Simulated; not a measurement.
# SbMgCu, a composed functional: a self-consistent calculation at fixed positions

Program: an electronic-structure code (development build), plane waves with its own PAW datasets. The cell matches entry 1536177 of the Crystallography Open Database, at 1.040 times its volume per atom.

## Input

Lengths are in Å, energies in eV and positions fractional. Keys for the starting density, mixing and convergence are left out.

```yaml
crystal:
  lattice:
    - [0.0, 3.124337, 3.124337]
    - [3.124337, 0.0, 3.124337]
    - [3.124337, 3.124337, 0.0]
  atoms:
    - { symbol: Sb, position: [0.0, 0.0, 0.0] }
    - { symbol: Mg, position: [0.5, 0.5, 0.5] }
    - { symbol: Cu, position: [0.25, 0.25, 0.25] }
kpoints:
  mp_grid: { grid: [5, 5, 5], shift: [0.0, 0.0, 0.0] }
magnetization:
  spin_polarized: false
scf:
  occupations: { method: fermi_dirac, width: 0.1287 }
  lower_state_search: "off"
hamiltonian:
  pseudopotentials: { kind: paw }
  xc: { exchange: r2scan, correlation: pbesol }
basis:
  ecutwfc: 500
```

## Result

- Free energy: -15073.6586 eV per cell, -5024.5529 eV per atom (its zero depends on the PAW datasets)
- Energy extrapolated to zero smearing: -15073.6493 eV per cell
- Valence electrons: 44
- k-points at the start of the run: 10
- Spin: not polarised

Electrons near each atom are the smooth valence density's integral over a sphere (radii in Å: Sb 1.40, Mg 1.40, Cu 1.40). The spheres may overlap, only waves up to 11 Å⁻¹ are summed, and the values aren't ionic charges.

| Atom | Electrons |
|---|---|
| Sb 1 | 13.18 |
| Mg 2 | 8.80 |
| Cu 3 | 18.63 |

Long-wave Fourier components of the smooth valence density, as its integral over the cell times exp(-iG·r), in electrons:

| h k l | d, Å | Re | Im |
|---|---|---|---|
| 1 1 1 | 3.608 | 2.65 | 15.7 |
| 0 0 1 | 3.608 | 2.65 | -15.7 |
| 0 1 0 | 3.608 | 2.65 | -15.7 |
| 1 0 0 | 3.608 | 2.65 | -15.7 |
| 0 1 1 | 3.124 | 1.50 | 0.00 |
| 1 0 1 | 3.124 | 1.50 | 0.00 |
| 1 1 0 | 3.124 | 1.50 | 0.00 |
| 1 1 2 | 2.209 | 24.8 | 0.00 |
| 1 -1 0 | 2.209 | 24.8 | 0.00 |
| 0 1 -1 | 2.209 | 24.8 | 0.00 |
| 1 0 -1 | 2.209 | 24.8 | 0.00 |
| 1 2 1 | 2.209 | 24.8 | 0.00 |
| 2 1 1 | 2.209 | 24.8 | 0.00 |
| 1 -1 1 | 1.884 | -0.16 | -10.8 |

This state isn't known to be the ground state.
